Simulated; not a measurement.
# Al4O12La4, PBEsol +U: a self-consistent calculation at fixed positions

Program: an electronic-structure code (development build), plane waves with its own PAW datasets. The cell is a crystal's, with a point defect. It was generated, and needn't be a real material.

## Input

Lengths are in Å, energies in eV and positions fractional. Keys for the starting density, mixing and convergence are left out.

```yaml
crystal:
  lattice:
    - [3.77495638, 3.77495638, 0.0]
    - [-3.77495638, 3.77495638, 0.0]
    - [0.0, 0.0, 7.54991276]
  atoms:
    - { symbol: Al, position: [0.0, 0.0, 0.0] }
    - { symbol: Al, position: [0.0, 0.0, 0.5] }
    - { symbol: Al, position: [0.5, 0.5, 0.012734275] }
    - { symbol: Al, position: [0.5, 0.5, 0.487265725] }
    - { symbol: O, position: [0.25, 0.75, 0.0] }
    - { symbol: O, position: [0.25, 0.75, 0.5] }
    - { symbol: O, position: [0.75, 0.25, 0.0] }
    - { symbol: O, position: [0.75, 0.25, 0.5] }
    - { symbol: O, position: [0.25, 0.25, 0.0] }
    - { symbol: O, position: [0.25, 0.25, 0.5] }
    - { symbol: O, position: [0.75, 0.75, 0.0] }
    - { symbol: O, position: [0.75, 0.75, 0.5] }
    - { symbol: O, position: [0.0, 0.0, 0.25] }
    - { symbol: O, position: [0.0, 0.0, 0.75] }
    - { symbol: O, position: [0.5, 0.5, 0.25] }
    - { symbol: O, position: [0.5, 0.5, 0.75], spin: 1.0 }
    - { symbol: La, position: [0.5, 0.0, 0.25] }
    - { symbol: La, position: [0.5, 0.0, 0.75] }
    - { symbol: La, position: [0.0, 0.5, 0.25] }
    - { symbol: La, position: [0.0, 0.5, 0.75] }
kpoints:
  mp_grid: { grid: [4, 4, 3], shift: [0.5, 0.5, 0.5] }
magnetization:
  spin_polarized: true
scf:
  occupations: { method: fermi_dirac, width: 0.0732 }
hamiltonian:
  pseudopotentials: { kind: paw }
  xc: pbesol
  hubbard:
    projectors: all-electron-ortho-atomic
    sites: [{ species: O, l: p, u_eff: 5.73 }]
basis:
  ecutwfc: 420
total_charge: 1
```

## Result

- Free energy: -33493.9426 eV per cell, -1674.6971 eV per atom (its zero depends on the PAW datasets)
- Energy extrapolated to zero smearing: -33493.9340 eV per cell
- Valence electrons: 127
- k-points at the start of the run: 24 (the crystal's symmetry wasn't imposed)
- Spin: collinear
- Total spin moment of the cell: about 1.0 μB

Electrons near each atom are the smooth valence density's integral over a sphere (radii in Å: Al 1.40, O 0.95, La 1.40). The spheres may overlap, only waves up to 11 Å⁻¹ are summed, and the values aren't ionic charges. The spin moments are the program's own, from other spheres that don't overlap.

| Atom | Electrons | Spin moment, μB |
|---|---|---|
| Al 1 | 4.08 | 0.00 |
| Al 2 | 4.08 | 0.00 |
| Al 3 | 4.15 | 0.00 |
| Al 4 | 4.15 | 0.00 |
| O 5 | 5.84 | 0.04 |
| O 6 | 5.84 | 0.04 |
| O 7 | 5.84 | 0.04 |
| O 8 | 5.84 | 0.04 |
| O 9 | 5.84 | 0.04 |
| O 10 | 5.84 | 0.04 |
| O 11 | 5.84 | 0.04 |
| O 12 | 5.84 | 0.04 |
| O 13 | 5.84 | 0.05 |
| O 14 | 5.85 | 0.02 |
| O 15 | 5.92 | 0.01 |
| O 16 | 5.63 | 0.59 |
| La 17 | 8.06 | 0.00 |
| La 18 | 8.05 | 0.00 |
| La 19 | 8.06 | 0.00 |
| La 20 | 8.06 | -0.01 |

Long-wave Fourier components of the smooth valence density, as its integral over the cell times exp(-iG·r), in electrons:

| h k l | d, Å | Re | Im |
|---|---|---|---|
| 0 0 1 | 7.550 | 0.00 | -0.48 |
| 0 1 0 | 5.339 | 0.16 | 0.00 |
| 1 0 0 | 5.339 | 0.21 | 0.00 |
| 0 1 1 | 4.359 | 0.00 | 0.38 |
| 0 1 -1 | 4.359 | 0.00 | -0.38 |
| 1 0 1 | 4.359 | 0.00 | 0.44 |
| 1 0 -1 | 4.359 | 0.00 | -0.44 |
| 0 0 2 | 3.775 | 2.50 | 0.00 |
| 1 1 0 | 3.775 | 2.10 | 0.00 |
| 1 -1 0 | 3.775 | 2.10 | 0.00 |
| 1 1 1 | 3.376 | 0.00 | -0.29 |
| 1 1 -1 | 3.376 | 0.00 | 0.29 |
| 1 -1 1 | 3.376 | 0.00 | -0.29 |
| 1 -1 -1 | 3.376 | 0.00 | 0.29 |

This state isn't known to be the ground state.
